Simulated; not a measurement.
# RhBr3N, r2SCAN: a self-consistent calculation at fixed positions

Program: an electronic-structure code (development build), plane waves with its own PAW datasets. The cell is a known structure type with other elements put in, at an estimated volume. It was generated, and needn't be a real material.

## Input

Lengths are in Å, energies in eV and positions fractional. Keys for the starting density, mixing and convergence are left out.

```yaml
crystal:
  lattice:
    - [4.819979, 0.0, 0.0]
    - [0.0, 4.819979, 0.0]
    - [0.0, 0.0, 4.819979]
  atoms:
    - { symbol: Rh, position: [0.0, 0.0, 0.0] }
    - { symbol: Br, position: [0.0, 0.5, 0.5] }
    - { symbol: Br, position: [0.5, 0.0, 0.5] }
    - { symbol: Br, position: [0.5, 0.5, 0.0] }
    - { symbol: "N", position: [0.5, 0.5, 0.5] }
kpoints:
  mp_grid: { grid: [4, 4, 4], shift: [0.5, 0.5, 0.5] }
magnetization:
  spin_polarized: false
scf:
  occupations: { method: methfessel_paxton, width: 0.127 }
  lower_state_search: "off"
hamiltonian:
  pseudopotentials: { kind: paw }
  xc: r2scan
basis:
  ecutwfc: 500
```

## Result

- Free energy: -15170.3918 eV per cell, -3034.0784 eV per atom (its zero depends on the PAW datasets)
- Energy extrapolated to zero smearing: -15170.3947 eV per cell
- Valence electrons: 43
- k-points at the start of the run: 4
- Spin: not polarised

Electrons near each atom are the smooth valence density's integral over a sphere (radii in Å: Rh 1.40, Br 1.40, N 1.02). The spheres may overlap, only waves up to 11 Å⁻¹ are summed, and the values aren't ionic charges.

| Atom | Electrons |
|---|---|
| Rh 1 | 15.54 |
| Br 2 | 5.92 |
| Br 3 | 5.92 |
| Br 4 | 5.92 |
| N 5 | 4.31 |

Long-wave Fourier components of the smooth valence density, as its integral over the cell times exp(-iG·r), in electrons:

| h k l | d, Å | Re | Im |
|---|---|---|---|
| 0 0 1 | 4.820 | 4.89 | 0.00 |
| 0 1 0 | 4.820 | 4.89 | 0.00 |
| 1 0 0 | 4.820 | 4.89 | 0.00 |
| 0 1 1 | 3.408 | 11.7 | 0.00 |
| 0 1 -1 | 3.408 | 11.7 | 0.00 |
| 1 0 1 | 3.408 | 11.7 | 0.00 |
| 1 0 -1 | 3.408 | 11.7 | 0.00 |
| 1 1 0 | 3.408 | 11.7 | 0.00 |
| 1 -1 0 | 3.408 | 11.7 | 0.00 |
| 1 1 1 | 2.783 | 14.2 | 0.00 |
| 1 1 -1 | 2.783 | 14.2 | 0.00 |
| 1 -1 1 | 2.783 | 14.2 | 0.00 |
| 1 -1 -1 | 2.783 | 14.2 | 0.00 |
| 0 0 2 | 2.410 | 16.2 | 0.00 |

This state isn't known to be the ground state.
